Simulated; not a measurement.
# O6B2Yb2, BLYP: a self-consistent calculation at fixed positions

Program: an electronic-structure code (development build), plane waves with its own PAW datasets. The cell is a known structure type with other elements put in, at an estimated volume. It was generated, and needn't be a real material.

## Input

Lengths are in Å, energies in eV and positions fractional. Keys for the starting density, mixing and convergence are left out.

```yaml
crystal:
  lattice:
    - [1.97802002, 3.42602998, 0.0]
    - [-1.97802002, 3.42602998, 0.0]
    - [0.0, 0.0, 8.25929305]
  atoms:
    - { symbol: O, position: [0.148, 0.148, 0.25] }
    - { symbol: O, position: [0.852, 0.296, 0.75] }
    - { symbol: O, position: [0.704, 0.148, 0.25] }
    - { symbol: O, position: [0.852, 0.852, 0.75] }
    - { symbol: O, position: [0.148, 0.704, 0.25] }
    - { symbol: O, position: [0.296, 0.852, 0.75] }
    - { symbol: B, position: [0.3333, 0.3334, 0.25] }
    - { symbol: B, position: [0.6666, 0.6667, 0.75] }
    - { symbol: Yb, position: [0.0, 0.0, 0.0] }
    - { symbol: Yb, position: [0.0, 0.0, 0.5] }
kpoints:
  mp_grid: { grid: [5, 5, 2], shift: [0.0, 0.0, 0.5] }
magnetization:
  spin_polarized: false
scf:
  occupations: { method: fermi_dirac }
  lower_state_search: "off"
hamiltonian:
  pseudopotentials: { kind: paw }
  xc: blyp
basis:
  ecutwfc: 420
```

## Result

- Free energy: -31354.9580 eV per cell, -3135.4958 eV per atom (its zero depends on the PAW datasets)
- Energy extrapolated to zero smearing: -31354.8174 eV per cell
- Valence electrons: 90
- k-points at the start of the run: 9
- Spin: not polarised

Electrons near each atom are the smooth valence density's integral over a sphere (radii in Å: O 0.95, B 1.15, Yb 1.40). The spheres may overlap, only waves up to 11 Å⁻¹ are summed, and the values aren't ionic charges.

| Atom | Electrons |
|---|---|
| O 1 | 6.05 |
| O 2 | 6.05 |
| O 3 | 6.05 |
| O 4 | 6.05 |
| O 5 | 6.05 |
| O 6 | 6.05 |
| B 7 | 6.97 |
| B 8 | 6.97 |
| Yb 9 | 22.23 |
| Yb 10 | 22.23 |

Long-wave Fourier components of the smooth valence density, as its integral over the cell times exp(-iG·r), in electrons:

| h k l | d, Å | Re | Im |
|---|---|---|---|
| 0 0 2 | 4.130 | 3.12 | 0.00 |
| 0 1 0 | 3.426 | 42.6 | 0.00 |
| 1 0 0 | 3.426 | 42.6 | 0.00 |
| 1 1 0 | 3.426 | 42.6 | 0.00 |
| 0 1 1 | 3.165 | -8.39 | 0.00 |
| 0 1 -1 | 3.165 | 8.39 | 0.00 |
| 1 0 1 | 3.165 | -8.39 | 0.00 |
| 1 0 -1 | 3.165 | 8.39 | 0.00 |
| 1 1 1 | 3.165 | 8.39 | 0.00 |
| 1 1 -1 | 3.165 | -8.39 | 0.00 |
| 0 1 2 | 2.637 | 24.2 | 0.00 |
| 0 1 -2 | 2.637 | 24.2 | 0.00 |
| 1 0 2 | 2.637 | 24.2 | 0.00 |
| 1 0 -2 | 2.637 | 24.2 | 0.00 |

This state isn't known to be the ground state.
